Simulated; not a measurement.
# B3N6NaSr4, PBE: a self-consistent calculation at fixed positions

Program: an electronic-structure code (development build), plane waves with its own PAW datasets. The cell is strained, with displaced atoms. It was generated, and needn't be a real material.

## Input

Lengths are in Å, energies in eV and positions fractional. Keys for the starting density, mixing and convergence are left out.

```yaml
crystal:
  lattice:
    - [-3.633899, 3.637078, 3.637795]
    - [3.634444, -3.634227, 3.635489]
    - [3.631289, 3.631617, -3.634944]
  atoms:
    - { symbol: B, position: [0.009858, 0.492157, 0.494399] }
    - { symbol: B, position: [0.499613, 0.996476, 0.491179] }
    - { symbol: B, position: [0.496893, 0.502007, 0.999033] }
    - { symbol: "N", position: [0.993511, 0.320427, 0.320603] }
    - { symbol: "N", position: [0.322861, 0.994952, 0.324016] }
    - { symbol: "N", position: [0.006579, 0.680101, 0.679036] }
    - { symbol: "N", position: [0.663727, 0.990684, 0.676662] }
    - { symbol: "N", position: [0.330711, 0.338134, 0.998344] }
    - { symbol: "N", position: [0.674274, 0.670172, 0.006201] }
    - { symbol: Na, position: [0.995961, 0.99473, 0.996318] }
    - { symbol: Sr, position: [0.505891, 0.507703, 0.506596] }
    - { symbol: Sr, position: [0.503746, 0.006706, 0.004841] }
    - { symbol: Sr, position: [0.010334, 0.004354, 0.494107] }
    - { symbol: Sr, position: [0.993578, 0.494342, 0.982187] }
kpoints:
  mp_grid: { grid: [4, 4, 4], shift: [0.5, 0.5, 0.5] }
magnetization:
  spin_polarized: false
scf:
  occupations: { method: methfessel_paxton, width: 0.024 }
  lower_state_search: "off"
hamiltonian:
  pseudopotentials: { kind: paw }
  xc: pbe
basis:
  ecutwfc: 420
```

## Result

- Free energy: -18446.8859 eV per cell, -1317.6347 eV per atom (its zero depends on the PAW datasets)
- Energy extrapolated to zero smearing: -18446.8859 eV per cell
- Valence electrons: 88
- k-points at the start of the run: 32
- Spin: not polarised

Electrons near each atom are the smooth valence density's integral over a sphere (radii in Å: B 1.15, N 1.02, Na 1.40, Sr 1.40). The spheres may overlap, only waves up to 11 Å⁻¹ are summed, and the values aren't ionic charges.

| Atom | Electrons |
|---|---|
| B 1 | 4.97 |
| B 2 | 5.02 |
| B 3 | 5.49 |
| N 4 | 5.33 |
| N 5 | 5.27 |
| N 6 | 5.11 |
| N 7 | 5.20 |
| N 8 | 5.33 |
| N 9 | 5.29 |
| Na 10 | 8.67 |
| Sr 11 | 8.14 |
| Sr 12 | 8.16 |
| Sr 13 | 8.15 |
| Sr 14 | 8.16 |

Long-wave Fourier components of the smooth valence density, as its integral over the cell times exp(-iG·r), in electrons:

| h k l | d, Å | Re | Im |
|---|---|---|---|
| 1 0 0 | 5.143 | 6.20 | 0.16 |
| 0 1 0 | 5.141 | 6.42 | 0.40 |
| 1 -1 0 | 5.141 | 6.46 | 0.03 |
| 1 0 -1 | 5.140 | 6.14 | 0.69 |
| 0 1 -1 | 5.139 | 6.18 | 0.94 |
| 0 0 1 | 5.137 | 6.95 | 0.52 |
| 1 1 -1 | 3.637 | 1.50 | 2.34 |
| 1 -1 1 | 3.634 | 0.93 | -0.31 |
| 1 -1 -1 | 3.633 | 0.81 | 0.12 |
| 2 0 -1 | 2.970 | -5.64 | 0.95 |
| 1 1 0 | 2.969 | -4.71 | -0.68 |
| 2 -1 0 | 2.969 | -5.32 | -0.44 |
| 0 2 -1 | 2.968 | -4.03 | 0.26 |
| 2 -1 -1 | 2.968 | -5.57 | 0.66 |

This state isn't known to be the ground state.
